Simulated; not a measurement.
# Pd3Ta, HSE06: a self-consistent calculation at fixed positions

Program: an electronic-structure code (development build), plane waves with its own PAW datasets. The cell matches entry 1523443 of the Crystallography Open Database, at 1.030 times its volume per atom.

## Input

Lengths are in Å, energies in eV and positions fractional. Keys for the starting density, mixing and convergence are left out.

```yaml
crystal:
  lattice:
    - [0.0, 3.918464, 0.0]
    - [3.918464, 0.0, 0.0]
    - [1.959232, 1.959232, -4.028544]
  atoms:
    - { symbol: Pd, position: [0.75, 0.25, 0.5] }
    - { symbol: Pd, position: [0.25, 0.75, 0.5] }
    - { symbol: Ta, position: [0.0, 0.0, 0.0] }
    - { symbol: Pd, position: [0.5, 0.5, 0.0] }
kpoints:
  mp_grid: { grid: [3, 3, 3], shift: [0, 0, 0] }
magnetization:
  spin_polarized: false
scf:
  occupations: { method: fermi_dirac }
hamiltonian:
  pseudopotentials: { kind: paw }
  xc: hse06
basis:
  ecutwfc: 420
```

## Result

The hybrid ran on the mesh above. Its free energy and density were then corrected to a 5×5×5 mesh, by adding the change that a PBE run showed between the two meshes.

- Free energy: -30860.8632 eV per cell, -7715.2158 eV per atom (its zero depends on the PAW datasets)
- Valence electrons: 67
- k-points at the start of the run: 6
- Spin: not polarised

Electrons near each atom are the smooth valence density's integral over a sphere (radii in Å: Pd 1.40, Ta 1.40). The spheres may overlap, only waves up to 11 Å⁻¹ are summed, and the values aren't ionic charges.

| Atom | Electrons |
|---|---|
| Pd 1 | 17.53 |
| Pd 2 | 17.53 |
| Ta 3 | 10.96 |
| Pd 4 | 17.56 |

Long-wave Fourier components of the smooth valence density, as its integral over the cell times exp(-iG·r), in electrons:

| h k l | d, Å | Re | Im |
|---|---|---|---|
| 0 0 1 | 4.029 | -5.54 | 0.00 |
| 0 1 0 | 3.524 | -5.46 | 0.00 |
| 0 1 1 | 3.524 | -5.46 | 0.00 |
| 1 0 0 | 3.524 | -5.46 | 0.00 |
| 1 0 1 | 3.524 | -5.46 | 0.00 |
| 1 1 1 | 2.771 | -5.08 | 0.00 |
| 1 -1 0 | 2.771 | -5.08 | 0.00 |
| 1 1 0 | 2.283 | 30.9 | 0.00 |
| 1 1 2 | 2.283 | 30.9 | 0.00 |
| 1 -1 1 | 2.283 | 30.9 | 0.00 |
| 1 -1 -1 | 2.283 | 30.9 | 0.00 |
| 0 1 2 | 2.215 | -4.44 | 0.00 |
| 0 1 -1 | 2.215 | -4.44 | 0.00 |
| 1 0 2 | 2.215 | -4.44 | 0.00 |

This state isn't known to be the ground state.
